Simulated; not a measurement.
# Ni3Mo3Sb3, PBE: a self-consistent calculation at fixed positions

Program: an electronic-structure code (development build), plane waves with its own PAW datasets. The cell is a known structure type with other elements put in, then strained and with its atoms displaced. It was generated, and needn't be a real material.

## Input

Lengths are in Å, energies in eV and positions fractional. Keys for the starting density, mixing and convergence are left out.

```yaml
crystal:
  lattice:
    - [3.053915, 5.293498, 0.041555]
    - [-3.056607, 5.295052, 0.067888]
    - [-0.016642, 0.039933, 3.857882]
  atoms:
    - { symbol: Ni, position: [0.275674, 0.749064, 0.030893] }
    - { symbol: Ni, position: [0.749546, 0.020053, 0.037048] }
    - { symbol: Ni, position: [0.994218, 0.246149, 0.034655] }
    - { symbol: Mo, position: [0.597045, 0.392159, 0.526782] }
    - { symbol: Mo, position: [0.41296, 0.991234, 0.515691] }
    - { symbol: Mo, position: [0.994521, 0.559202, 0.493331] }
    - { symbol: Sb, position: [0.354471, 0.319733, 0.979368] }
    - { symbol: Sb, position: [0.661562, 0.67513, 0.00864] }
    - { symbol: Sb, position: [0.99122, 0.997446, 0.517651] }
kpoints:
  mp_grid: { grid: [4, 4, 5], shift: [0.0, 0.5, 0.0] }
magnetization:
  spin_polarized: false
scf:
  occupations: { method: fermi_dirac }
  lower_state_search: "off"
hamiltonian:
  pseudopotentials: { kind: paw }
  xc: pbe
basis:
  ecutwfc: 420
```

## Result

- Free energy: -51836.1435 eV per cell, -5759.5715 eV per atom (its zero depends on the PAW datasets)
- Energy extrapolated to zero smearing: -51836.0347 eV per cell
- Valence electrons: 141
- k-points at the start of the run: 40
- Spin: not polarised

Electrons near each atom are the smooth valence density's integral over a sphere (radii in Å: Ni 1.38, Mo 1.40, Sb 1.40). The spheres may overlap, only waves up to 11 Å⁻¹ are summed, and the values aren't ionic charges.

| Atom | Electrons |
|---|---|
| Ni 1 | 18.38 |
| Ni 2 | 18.56 |
| Ni 3 | 18.35 |
| Mo 4 | 13.09 |
| Mo 5 | 12.99 |
| Mo 6 | 12.89 |
| Sb 7 | 13.99 |
| Sb 8 | 14.01 |
| Sb 9 | 13.97 |

Long-wave Fourier components of the smooth valence density, as its integral over the cell times exp(-iG·r), in electrons:

| h k l | d, Å | Re | Im |
|---|---|---|---|
| 1 1 0 | 5.293 | 10.6 | -3.26 |
| 0 1 0 | 5.293 | 9.89 | -4.42 |
| 1 0 0 | 5.291 | 4.21 | 3.20 |
| 0 0 1 | 3.857 | 26.0 | -5.52 |
| 1 1 1 | 3.148 | 2.89 | -2.75 |
| 0 1 1 | 3.144 | 3.93 | -2.66 |
| 1 0 1 | 3.121 | -1.22 | -4.22 |
| 1 0 -1 | 3.113 | -4.48 | 4.14 |
| 0 1 -1 | 3.091 | 0.52 | 2.23 |
| 1 1 -1 | 3.087 | 5.54 | 0.18 |
| 1 2 0 | 3.056 | 12.7 | 10.9 |
| 2 1 0 | 3.055 | -0.99 | -11.9 |
| 1 -1 0 | 3.055 | -0.86 | 14.5 |
| 2 2 0 | 2.647 | 0.92 | 2.39 |

This state isn't known to be the ground state.
